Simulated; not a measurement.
# MnNiZr, PBE: a self-consistent calculation at fixed positions

Program: an electronic-structure code (development build), plane waves with its own PAW datasets. The cell is a known structure type with other elements put in, at an estimated volume. It was generated, and needn't be a real material.

## Input

Lengths are in Å, energies in eV and positions fractional. Keys for the starting density, mixing and convergence are left out.

```yaml
crystal:
  lattice:
    - [0.0, 2.78911377, 2.78911377]
    - [2.78911377, 0.0, 2.78911377]
    - [2.78911377, 2.78911377, 0.0]
  atoms:
    - { symbol: Mn, position: [0.25, 0.25, 0.25], spin: 4.5, spin_axis: [1.0, 0.0, 0.0] }
    - { symbol: Ni, position: [0.5, 0.5, 0.5], spin: 2, spin_axis: [1.0, 0.0, 0.0] }
    - { symbol: Zr, position: [0.0, 0.0, 0.0] }
kpoints:
  mp_grid: { grid: [6, 6, 6], shift: [0.0, 0.0, 0.0] }
magnetization:
  noncollinear: true
  spin_orbit: false
  spin_spiral: { q: [0.0, 0.0, 0.0] }
scf:
  occupations: { method: fermi_dirac }
hamiltonian:
  pseudopotentials: { kind: paw }
  xc: pbe
basis:
  ecutwfc: 420
```

## Result

- Free energy: -13920.7555 eV per cell, -4640.2518 eV per atom (its zero depends on the PAW datasets)
- Energy extrapolated to zero smearing: -13920.7098 eV per cell
- Valence electrons: 45
- k-points at the start of the run: 16
- Spin: spinor wavefunctions

Electrons near each atom are the smooth valence density's integral over a sphere (radii in Å: Mn 1.40, Ni 1.38, Zr 1.40). The spheres may overlap, only waves up to 11 Å⁻¹ are summed, and the values aren't ionic charges. The spin moments are the program's own, under a smooth weight round each atom that overlaps its neighbours', so an atom can show some of a neighbour's spin and they needn't add up to the total. Each is in the spiral's frame at its atom.

| Atom | Electrons | Spin moment (x, y, z), μB |
|---|---|---|
| Mn 1 | 15.33 | 1.92, 0.00, 0.00 |
| Ni 2 | 17.95 | 0.59, 0.00, 0.00 |
| Zr 3 | 10.48 | 0.08, 0.00, 0.00 |

Long-wave Fourier components of the smooth valence density, as the integral over the cell of the density times exp(-iG·r), in electrons:

| h k l | d, Å | Re | Im |
|---|---|---|---|
| 0 0 1 | 3.221 | -7.63 | -10.9 |
| 0 1 0 | 3.221 | -7.63 | -10.9 |
| 1 0 0 | 3.221 | -7.63 | -10.9 |
| 1 1 1 | 3.221 | -7.63 | 10.9 |
| 0 1 1 | 2.789 | 8.53 | 0.00 |
| 1 0 1 | 2.789 | 8.53 | 0.00 |
| 1 1 0 | 2.789 | 8.53 | 0.00 |
| 0 1 -1 | 1.972 | 20.8 | 0.00 |
| 1 0 -1 | 1.972 | 20.8 | 0.00 |
| 1 1 2 | 1.972 | 20.8 | 0.00 |
| 1 2 1 | 1.972 | 20.8 | 0.00 |
| 1 -1 0 | 1.972 | 20.8 | 0.00 |
| 2 1 1 | 1.972 | 20.8 | 0.00 |
| 1 1 -1 | 1.682 | -6.77 | -6.06 |

This state isn't known to be the ground state.
